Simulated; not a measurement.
# In2F6, r2SCAN: a self-consistent calculation at fixed positions

Program: an electronic-structure code (development build), plane waves with its own PAW datasets. The cell is a known structure type with other elements put in, at an estimated volume. It was generated, and needn't be a real material.

## Input

Lengths are in Å, energies in eV and positions fractional. Keys for the starting density, mixing and convergence are left out.

```yaml
crystal:
  lattice:
    - [5.322772, 0.0, 0.0]
    - [-2.661386, 4.609658, 0.0]
    - [-2.661386, 1.536549, 4.478804]
  atoms:
    - { symbol: In, position: [0.0, 0.0, 0.0] }
    - { symbol: In, position: [0.5, 0.5, 0.5] }
    - { symbol: F, position: [0.6775, 0.75, 0.75] }
    - { symbol: F, position: [0.25, 0.1775, 0.75] }
    - { symbol: F, position: [0.8225, 0.3225, 0.75] }
    - { symbol: F, position: [0.3225, 0.25, 0.25] }
    - { symbol: F, position: [0.75, 0.8225, 0.25] }
    - { symbol: F, position: [0.1775, 0.6775, 0.25] }
kpoints:
  mp_grid: { grid: [4, 4, 4], shift: [0.0, 0.0, 0.0] }
magnetization:
  spin_polarized: false
scf:
  occupations: { method: methfessel_paxton, width: 0.081 }
  lower_state_search: "off"
hamiltonian:
  pseudopotentials: { kind: paw }
  xc: r2scan
basis:
  ecutwfc: 500
```

## Result

- Free energy: -16085.1969 eV per cell, -2010.6496 eV per atom (its zero depends on the PAW datasets)
- Energy extrapolated to zero smearing: -16085.1969 eV per cell
- Valence electrons: 68
- k-points at the start of the run: 13
- Spin: not polarised

Electrons near each atom are the smooth valence density's integral over a sphere (radii in Å: In 1.40, F 0.96). The spheres may overlap, only waves up to 11 Å⁻¹ are summed, and the values aren't ionic charges.

| Atom | Electrons |
|---|---|
| In 1 | 12.49 |
| In 2 | 12.49 |
| F 3 | 6.87 |
| F 4 | 6.87 |
| F 5 | 6.87 |
| F 6 | 6.87 |
| F 7 | 6.87 |
| F 8 | 6.87 |

Long-wave Fourier components of the smooth valence density, as its integral over the cell times exp(-iG·r), in electrons:

| h k l | d, Å | Re | Im |
|---|---|---|---|
| 1 0 -1 | 3.801 | 27.3 | 0.00 |
| 1 -1 0 | 3.801 | 27.3 | 0.00 |
| 0 1 1 | 3.801 | 27.3 | 0.00 |
| 0 1 -1 | 2.715 | 5.49 | 0.00 |
| 1 0 1 | 2.715 | 5.49 | 0.00 |
| 1 -1 -2 | 2.715 | 5.49 | 0.00 |
| 2 -1 -1 | 2.661 | 1.38 | 0.00 |
| 1 1 0 | 2.661 | 1.38 | 0.00 |
| 1 -2 -1 | 2.661 | 1.38 | 0.00 |
| 1 1 -1 | 2.288 | -15.4 | 0.00 |
| 1 -2 0 | 2.288 | 15.4 | 0.00 |
| 2 -1 0 | 2.288 | -15.4 | 0.00 |
| 2 -1 -2 | 2.288 | 15.4 | 0.00 |
| 1 1 1 | 2.288 | 15.4 | 0.00 |

This state isn't known to be the ground state.
